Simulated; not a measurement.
# CRh2B2Ce, a composed functional: a self-consistent calculation at fixed positions

Program: an electronic-structure code (development build), plane waves with its own PAW datasets. The cell is a slab in vacuum. It was generated, and needn't be a real material.

## Input

Lengths are in Å, energies in eV and positions fractional. Keys for the starting density, mixing and convergence are left out.

```yaml
crystal:
  lattice:
    - [3.690832, 0.0, 0.0]
    - [0.143791, 3.794067, 0.0]
    - [0.0, 0.0, 15.322467]
  atoms:
    - { symbol: C, position: [0.0652, 0.111401, 0.050196] }
    - { symbol: Rh, position: [0.121611, 0.65133, 0.218475] }
    - { symbol: Rh, position: [0.61545, 0.082393, 0.216739] }
    - { symbol: B, position: [0.622731, 0.628219, 0.286065] }
    - { symbol: B, position: [0.122284, 0.097357, 0.147054] }
    - { symbol: Ce, position: [0.611472, 0.575016, 0.048409] }
kpoints:
  mp_grid: { grid: [5, 5, 1], shift: [0.0, 0.5, 0.0] }
magnetization:
  spin_polarized: false
scf:
  occupations: { method: fermi_dirac, width: 0.0586 }
  lower_state_search: "off"
hamiltonian:
  pseudopotentials: { kind: paw }
  xc: { exchange: { rpw86: 0.56, slater: 0.44 }, correlation: pbe }
basis:
  ecutwfc: 420
```

## Result

- Free energy: -19753.5976 eV per cell, -3292.2663 eV per atom (its zero depends on the PAW datasets)
- Energy extrapolated to zero smearing: -19753.5689 eV per cell
- Valence electrons: 56
- k-points at the start of the run: 13
- Spin: not polarised

Electrons near each atom are the smooth valence density's integral over a sphere (radii in Å: C 1.06, Rh 1.40, B 1.15, Ce 1.40). The spheres may overlap, only waves up to 11 Å⁻¹ are summed, and the values aren't ionic charges.

| Atom | Electrons |
|---|---|
| C 1 | 3.86 |
| Rh 2 | 16.79 |
| Rh 3 | 16.77 |
| B 4 | 2.81 |
| B 5 | 3.59 |
| Ce 6 | 9.34 |

Long-wave Fourier components of the smooth valence density, as its integral over the cell times exp(-iG·r), in electrons:

| h k l | d, Å | Re | Im |
|---|---|---|---|
| 0 0 1 | 15.322 | 22.5 | -42.5 |
| 0 0 2 | 7.661 | -20.6 | -21.9 |
| 0 0 3 | 5.107 | -10.0 | 14.9 |
| 0 0 4 | 3.831 | 20.0 | 8.97 |
| 0 1 0 | 3.794 | 0.71 | 5.05 |
| 1 0 0 | 3.688 | -2.09 | 2.28 |
| 0 1 1 | 3.683 | 3.47 | -1.92 |
| 0 1 -1 | 3.683 | -5.57 | 3.17 |
| 1 0 1 | 3.586 | -0.30 | 2.59 |
| 1 0 -1 | 3.586 | -1.46 | 0.58 |
| 0 1 2 | 3.400 | -4.26 | -5.28 |
| 0 1 -2 | 3.400 | -5.17 | -2.17 |
| 1 0 2 | 3.323 | -0.43 | 1.44 |
| 1 0 -2 | 3.323 | -0.35 | 1.93 |

This state isn't known to be the ground state.
